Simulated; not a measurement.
# Sn4Lu4Au4, PBE: a self-consistent calculation at fixed positions

Program: an electronic-structure code (development build), plane waves with its own PAW datasets. The cell is strained, with displaced atoms. It was generated, and needn't be a real material.

## Input

Lengths are in Å, energies in eV and positions fractional. Keys for the starting density, mixing and convergence are left out.

```yaml
crystal:
  lattice:
    - [-3.191069, 0.006753, 3.193947]
    - [3.19319, -6.380151, 3.182563]
    - [3.169278, 6.369745, 3.185662]
  atoms:
    - { symbol: Sn, position: [0.015603, 0.977456, 0.016311] }
    - { symbol: Sn, position: [0.991033, 0.481848, 0.497794] }
    - { symbol: Sn, position: [0.555499, 0.005981, 0.511212] }
    - { symbol: Sn, position: [0.482657, 0.524008, 0.011651] }
    - { symbol: Lu, position: [0.003002, 0.220736, 0.740915] }
    - { symbol: Lu, position: [0.004479, 0.766429, 0.236662] }
    - { symbol: Lu, position: [0.521611, 0.268718, 0.255198] }
    - { symbol: Lu, position: [0.51992, 0.745224, 0.728715] }
    - { symbol: Au, position: [0.009815, 0.138682, 0.360982] }
    - { symbol: Au, position: [0.08456, 0.579982, 0.855947] }
    - { symbol: Au, position: [0.474369, 0.136274, 0.873313] }
    - { symbol: Au, position: [0.432744, 0.604046, 0.366946] }
kpoints:
  mp_grid: { grid: [4, 3, 3], shift: [0.0, 0.0, 0.0] }
magnetization:
  spin_polarized: false
scf:
  occupations: { method: fermi_dirac }
  lower_state_search: "off"
hamiltonian:
  pseudopotentials: { kind: paw }
  xc: pbe
basis:
  ecutwfc: 420
```

## Result

- Free energy: -135627.7273 eV per cell, -11302.3106 eV per atom (its zero depends on the PAW datasets)
- Energy extrapolated to zero smearing: -135627.6938 eV per cell
- Valence electrons: 232
- k-points at the start of the run: 19
- Spin: not polarised

Electrons near each atom are the smooth valence density's integral over a sphere (radii in Å: Sn 1.40, Lu 1.40, Au 1.40). The spheres may overlap, only waves up to 11 Å⁻¹ are summed, and the values aren't ionic charges.

| Atom | Electrons |
|---|---|
| Sn 1 | 12.51 |
| Sn 2 | 12.64 |
| Sn 3 | 12.50 |
| Sn 4 | 12.71 |
| Lu 5 | 23.18 |
| Lu 6 | 23.09 |
| Lu 7 | 23.21 |
| Lu 8 | 23.01 |
| Au 9 | 18.35 |
| Au 10 | 18.36 |
| Au 11 | 18.19 |
| Au 12 | 18.31 |

Long-wave Fourier components of the smooth valence density, as the integral over the cell of the density times exp(-iG·r), in electrons:

| h k l | d, Å | Re | Im |
|---|---|---|---|
| 0 1 0 | 7.362 | -3.15 | -5.36 |
| 0 0 1 | 7.346 | -3.18 | -1.77 |
| 0 1 -1 | 6.375 | 0.16 | 1.40 |
| 1 0 0 | 4.515 | 0.38 | -10.9 |
| 0 1 1 | 4.501 | 1.13 | 5.43 |
| 1 0 1 | 3.851 | 2.43 | -10.4 |
| 1 -1 0 | 3.850 | 2.87 | 14.1 |
| 1 1 0 | 3.847 | 13.7 | 8.22 |
| 0 2 -1 | 3.847 | -11.1 | -3.04 |
| 1 0 -1 | 3.842 | -1.39 | -5.39 |
| 0 1 -2 | 3.840 | -14.6 | 9.39 |
| 1 -1 1 | 3.690 | -38.5 | -54.5 |
| 0 2 0 | 3.681 | -30.3 | -50.0 |
| 1 1 -1 | 3.679 | -36.9 | 62.3 |

This state isn't known to be the ground state.
